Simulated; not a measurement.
# B3GeBr3, a composed functional: a self-consistent calculation at fixed positions

Program: an electronic-structure code (development build), plane waves with its own PAW datasets. The cell is a known structure type with other elements put in, at an estimated volume. It was generated, and needn't be a real material.

## Input

Lengths are in Å, energies in eV and positions fractional. Keys for the starting density, mixing and convergence are left out.

```yaml
crystal:
  lattice:
    - [5.19433, 0.0, 0.0]
    - [0.0, 5.19433, 0.0]
    - [0.0, 0.0, 5.19433]
  atoms:
    - { symbol: B, position: [0.5, 0.5, 0.0] }
    - { symbol: B, position: [0.0, 0.5, 0.5] }
    - { symbol: B, position: [0.5, 0.0, 0.5] }
    - { symbol: Ge, position: [0.5, 0.5, 0.5] }
    - { symbol: Br, position: [0.5, 0.0, 0.0] }
    - { symbol: Br, position: [0.0, 0.5, 0.0] }
    - { symbol: Br, position: [0.0, 0.0, 0.5] }
kpoints:
  mp_grid: { grid: [2, 2, 2], shift: [0, 0, 0] }
magnetization:
  spin_polarized: false
scf:
  occupations: { method: gaussian, width: 0.0332 }
hamiltonian:
  pseudopotentials: { kind: paw }
  xc:
    exchange: pbe
    correlation: pbe
    exx: { coeff: 0.114, omega: 0.264 }
basis:
  ecutwfc: 420
```

## Result

The hybrid ran on the mesh above. Its free energy and density were then corrected to a 4×4×4 mesh, by adding the change that a PBE run showed between the two meshes.

- Free energy: -13106.8805 eV per cell, -1872.4115 eV per atom (its zero depends on the PAW datasets)
- Valence electrons: 44
- k-points at the start of the run: 4
- Spin: not polarised

Electrons near each atom are the smooth valence density's integral over a sphere (radii in Å: B 1.15, Ge 1.40, Br 1.40). The spheres may overlap, only waves up to 11 Å⁻¹ are summed, and the values aren't ionic charges.

| Atom | Electrons |
|---|---|
| B 1 | 2.05 |
| B 2 | 2.05 |
| B 3 | 2.05 |
| Ge 4 | 12.55 |
| Br 5 | 5.97 |
| Br 6 | 5.97 |
| Br 7 | 5.97 |

Long-wave Fourier components of the smooth valence density, as its integral over the cell times exp(-iG·r), in electrons:

| h k l | d, Å | Re | Im |
|---|---|---|---|
| 0 0 1 | 5.194 | -8.91 | 0.00 |
| 0 1 0 | 5.194 | -8.91 | 0.00 |
| 1 0 0 | 5.194 | -8.91 | 0.00 |
| 0 1 1 | 3.673 | 5.30 | 0.00 |
| 0 1 -1 | 3.673 | 5.30 | 0.00 |
| 1 0 1 | 3.673 | 5.30 | 0.00 |
| 1 0 -1 | 3.673 | 5.30 | 0.00 |
| 1 1 0 | 3.673 | 5.30 | 0.00 |
| 1 -1 0 | 3.673 | 5.30 | 0.00 |
| 1 1 1 | 2.999 | -14.5 | 0.00 |
| 1 1 -1 | 2.999 | -14.5 | 0.00 |
| 1 -1 1 | 2.999 | -14.5 | 0.00 |
| 1 -1 -1 | 2.999 | -14.5 | 0.00 |
| 0 0 2 | 2.597 | 17.5 | 0.00 |

This state isn't known to be the ground state.
